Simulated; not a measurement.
# Y4O8Co2Si2, a composed functional +U: a self-consistent calculation at fixed positions

Program: an electronic-structure code (development build), plane waves with its own PAW datasets. The cell is a known structure type with other elements put in, at an estimated volume. It was generated, and needn't be a real material.

## Input

Lengths are in Å, energies in eV and positions fractional. Keys for the starting density, mixing and convergence are left out.

```yaml
crystal:
  lattice:
    - [5.4227, 0.0, 0.0]
    - [-0.001039, 7.305726, 0.0]
    - [0.0, 0.0, 5.705801]
  atoms:
    - { symbol: "Y", position: [0.4842, 0.2504, 0.3212] }
    - { symbol: "Y", position: [0.9842, 0.7504, 0.6788] }
    - { symbol: O, position: [0.9246, 0.2229, 0.3818] }
    - { symbol: O, position: [0.4246, 0.7229, 0.6182] }
    - { symbol: O, position: [0.4215, 0.5471, 0.1547] }
    - { symbol: O, position: [0.9215, 0.0471, 0.8453] }
    - { symbol: O, position: [0.3664, 0.9518, 0.2047] }
    - { symbol: O, position: [0.8664, 0.4518, 0.7953] }
    - { symbol: "Y", position: [0.9967, 0.4862, 0.1804] }
    - { symbol: "Y", position: [0.4967, 0.9862, 0.8196] }
    - { symbol: Co, position: [0.0, 0.0, 0.1855] }
    - { symbol: Co, position: [0.5, 0.5, 0.8145] }
    - { symbol: O, position: [0.8346, 0.7733, 0.2925] }
    - { symbol: O, position: [0.3346, 0.2733, 0.7075] }
    - { symbol: Si, position: [0.0061, 0.2451, 0.6845] }
    - { symbol: Si, position: [0.5061, 0.7451, 0.3155] }
kpoints:
  mp_grid: { grid: [4, 3, 3], shift: [0.0, 0.0, 0.0] }
magnetization:
  spin_polarized: false
scf:
  occupations: { method: fermi_dirac }
  lower_state_search: "off"
hamiltonian:
  pseudopotentials: { kind: paw }
  xc: { exchange: { pbe: 0.24, rpw86: 0.76 }, correlation: pbe }
  hubbard:
    projectors: all-electron-ortho-atomic
    sites: [{ species: Co, l: d, u_eff: 4.25 }]
basis:
  ecutwfc: 420
```

## Result

- Free energy: -31669.0711 eV per cell, -1979.3169 eV per atom (its zero depends on the PAW datasets)
- Energy extrapolated to zero smearing: -31668.9211 eV per cell
- Valence electrons: 134
- k-points at the start of the run: 14
- Spin: not polarised

Electrons near each atom are the smooth valence density's integral over a sphere (radii in Å: Y 1.40, O 0.95, Co 1.39, Si 1.40). The spheres may overlap, only waves up to 11 Å⁻¹ are summed, and the values aren't ionic charges.

| Atom | Electrons |
|---|---|
| Y 1 | 8.95 |
| Y 2 | 8.95 |
| O 3 | 5.75 |
| O 4 | 5.75 |
| O 5 | 5.74 |
| O 6 | 5.74 |
| O 7 | 5.73 |
| O 8 | 5.73 |
| Y 9 | 9.00 |
| Y 10 | 9.00 |
| Co 11 | 16.92 |
| Co 12 | 16.92 |
| O 13 | 5.75 |
| O 14 | 5.75 |
| Si 15 | 4.99 |
| Si 16 | 4.99 |

Eigenvalues of the Hubbard occupation matrices (for one spin):

- Co 11 3d: 0.48 0.76 0.84 0.96 0.97
- Co 12 3d: 0.48 0.76 0.84 0.96 0.97

Long-wave Fourier components of the smooth valence density, as its integral over the cell times exp(-iG·r), in electrons:

| h k l | d, Å | Re | Im |
|---|---|---|---|
| 0 0 1 | 5.706 | 8.30 | 0.00 |
| 0 1 1 | 4.497 | -2.28 | -17.6 |
| 0 1 -1 | 4.497 | 2.28 | 17.6 |
| 1 -1 0 | 4.355 | 21.4 | -1.53 |
| 1 1 0 | 4.354 | 17.2 | -0.16 |
| 1 0 1 | 3.931 | -0.50 | -20.2 |
| 1 0 -1 | 3.931 | 0.50 | 20.2 |
| 0 2 0 | 3.653 | 22.0 | 1.78 |
| 1 -1 1 | 3.462 | 6.20 | 1.21 |
| 1 -1 -1 | 3.462 | 6.20 | 1.21 |
| 1 1 1 | 3.461 | 7.85 | -2.00 |
| 1 1 -1 | 3.461 | 7.85 | -2.00 |
| 0 2 1 | 3.076 | 35.0 | 0.95 |
| 0 2 -1 | 3.076 | 35.0 | 0.95 |

This state isn't known to be the ground state.
